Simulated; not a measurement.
# Ta2Sm2O6, PBE +U: a self-consistent calculation at fixed positions

Program: an electronic-structure code (development build), plane waves with its own PAW datasets. The cell is a known structure type with other elements put in, at an estimated volume. It was generated, and needn't be a real material.

## Input

Lengths are in Å, energies in eV and positions fractional. Keys for the starting density, mixing and convergence are left out.

```yaml
crystal:
  lattice:
    - [5.84981569, 0.0, 0.0]
    - [0.0, 5.84981569, 0.0]
    - [0.0, 0.0, 4.1457666]
  atoms:
    - { symbol: Ta, position: [0.0, 0.0, 0.0] }
    - { symbol: Ta, position: [0.5, 0.5, 0.0] }
    - { symbol: Sm, position: [0.0, 0.5, 0.5], spin: 5.0 }
    - { symbol: Sm, position: [0.5, 0.0, 0.5], spin: 5.0 }
    - { symbol: O, position: [0.0, 0.0, 0.5] }
    - { symbol: O, position: [0.5, 0.5, 0.5] }
    - { symbol: O, position: [0.2741, 0.7741, 0.0] }
    - { symbol: O, position: [0.2259, 0.2741, 0.0] }
    - { symbol: O, position: [0.7259, 0.2259, 0.0] }
    - { symbol: O, position: [0.7741, 0.7259, 0.0] }
kpoints:
  mp_grid: { grid: [3, 3, 4], shift: [0.5, 0.5, 0.5] }
magnetization:
  spin_polarized: true
scf:
  occupations: { method: cold, width: 0.1579 }
hamiltonian:
  pseudopotentials: { kind: paw }
  xc: pbe
  hubbard:
    projectors: all-electron-ortho-atomic
    sites: [{ species: Sm, l: f, u: 3.96, j: 0.96 }]
basis:
  ecutwfc: 420
```

## Result

- Free energy: -39770.4959 eV per cell, -3977.0496 eV per atom (its zero depends on the PAW datasets)
- Energy extrapolated to zero smearing: -39770.4986 eV per cell
- Valence electrons: 94
- k-points at the start of the run: 18 (the crystal's symmetry wasn't imposed)
- Spin: collinear
- Total spin moment of the cell: about 11.4 μB

Electrons near each atom are the smooth valence density's integral over a sphere (radii in Å: Ta 1.40, Sm 1.40, O 0.95). The spheres may overlap, only waves up to 11 Å⁻¹ are summed, and the values aren't ionic charges. The spin moments are the program's own, from other spheres that don't overlap.

| Atom | Electrons | Spin moment, μB |
|---|---|---|
| Ta 1 | 11.54 | -0.12 |
| Ta 2 | 11.54 | -0.10 |
| Sm 3 | 13.73 | 5.80 |
| Sm 4 | 13.73 | 5.79 |
| O 5 | 5.71 | -0.01 |
| O 6 | 5.71 | -0.01 |
| O 7 | 5.71 | -0.01 |
| O 8 | 5.71 | -0.01 |
| O 9 | 5.71 | -0.01 |
| O 10 | 5.71 | -0.01 |

Long-wave Fourier components of the smooth valence density, as its integral over the cell times exp(-iG·r), in electrons:

| h k l | d, Å | Re | Im |
|---|---|---|---|
| 0 0 1 | 4.146 | 5.35 | 0.00 |
| 1 1 0 | 4.136 | 4.84 | 0.00 |
| 1 -1 0 | 4.136 | 4.84 | 0.00 |
| 1 1 1 | 2.928 | 20.7 | 0.00 |
| 1 1 -1 | 2.928 | 20.7 | 0.00 |
| 1 -1 1 | 2.928 | 20.7 | 0.00 |
| 1 -1 -1 | 2.928 | 20.7 | 0.00 |
| 0 2 0 | 2.925 | 21.8 | 0.00 |
| 2 0 0 | 2.925 | 21.8 | 0.00 |
| 1 2 0 | 2.616 | 4.84 | 0.00 |
| 1 -2 0 | 2.616 | -4.82 | 0.00 |
| 2 1 0 | 2.616 | -4.82 | 0.00 |
| 2 -1 0 | 2.616 | 4.83 | 0.00 |
| 0 2 1 | 2.390 | -26.1 | 0.00 |

A later search on this cell and these settings reached a lower state, so the state above isn't the ground state. An open f shell has many self-consistent states, and a run often ends in a higher one.
